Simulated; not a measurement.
# WNb2Cl6, r2SCAN: a self-consistent calculation at fixed positions

Program: an electronic-structure code (development build), plane waves with its own PAW datasets. The cell is a known structure type with other elements put in, then strained and with its atoms displaced. It was generated, and needn't be a real material.

## Input

Lengths are in Å, energies in eV and positions fractional. Keys for the starting density, mixing and convergence are left out.

```yaml
crystal:
  lattice:
    - [0.007334, 4.549478, 4.586514]
    - [4.685562, -0.051521, 4.645369]
    - [4.704378, 4.627149, -0.070337]
  atoms:
    - { symbol: W, position: [0.01394, 0.002207, 0.999878] }
    - { symbol: Nb, position: [0.249255, 0.247024, 0.254256] }
    - { symbol: Nb, position: [0.745233, 0.750223, 0.747864] }
    - { symbol: Cl, position: [0.227534, 0.765765, 0.766343] }
    - { symbol: Cl, position: [0.772679, 0.238679, 0.752934] }
    - { symbol: Cl, position: [0.765841, 0.231394, 0.23614] }
    - { symbol: Cl, position: [0.238834, 0.766399, 0.226178] }
    - { symbol: Cl, position: [0.763785, 0.755773, 0.228625] }
    - { symbol: Cl, position: [0.243959, 0.232475, 0.767465] }
kpoints:
  mp_grid: { grid: [4, 4, 4], shift: [0.5, 0.5, 0.0] }
magnetization:
  spin_polarized: false
scf:
  occupations: { method: cold, width: 0.031 }
  lower_state_search: "off"
hamiltonian:
  pseudopotentials: { kind: paw }
  xc: r2scan
basis:
  ecutwfc: 500
```

## Result

- Free energy: -26021.0144 eV per cell, -2891.2238 eV per atom (its zero depends on the PAW datasets)
- Energy extrapolated to zero smearing: -26021.0143 eV per cell
- Valence electrons: 82
- k-points at the start of the run: 32
- Spin: not polarised

Electrons near each atom are the smooth valence density's integral over a sphere (radii in Å: W 1.40, Nb 1.40, Cl 1.28). The spheres may overlap, only waves up to 11 Å⁻¹ are summed, and the values aren't ionic charges.

| Atom | Electrons |
|---|---|
| W 1 | 13.58 |
| Nb 2 | 10.86 |
| Nb 3 | 10.87 |
| Cl 4 | 6.40 |
| Cl 5 | 6.37 |
| Cl 6 | 6.41 |
| Cl 7 | 6.52 |
| Cl 8 | 6.33 |
| Cl 9 | 6.45 |

Long-wave Fourier components of the smooth valence density, as its integral over the cell times exp(-iG·r), in electrons:

| h k l | d, Å | Re | Im |
|---|---|---|---|
| 0 0 1 | 5.436 | 14.2 | 0.08 |
| 0 1 0 | 5.407 | 14.4 | -0.12 |
| 1 1 1 | 5.326 | 13.7 | -1.04 |
| 1 0 0 | 5.315 | 14.0 | -0.98 |
| 0 1 1 | 4.691 | 2.16 | 0.87 |
| 1 1 0 | 4.650 | 2.00 | -1.93 |
| 1 0 1 | 4.613 | 2.09 | -1.40 |
| 0 1 -1 | 3.321 | 15.4 | 0.70 |
| 1 0 -1 | 3.306 | 15.3 | -1.11 |
| 1 2 1 | 3.299 | 15.1 | -1.31 |
| 1 1 2 | 3.298 | 15.2 | -1.11 |
| 1 -1 0 | 3.280 | 15.2 | -0.89 |
| 2 1 1 | 3.230 | 14.8 | -0.52 |
| 0 1 2 | 2.836 | 7.05 | 0.06 |

This state isn't known to be the ground state.
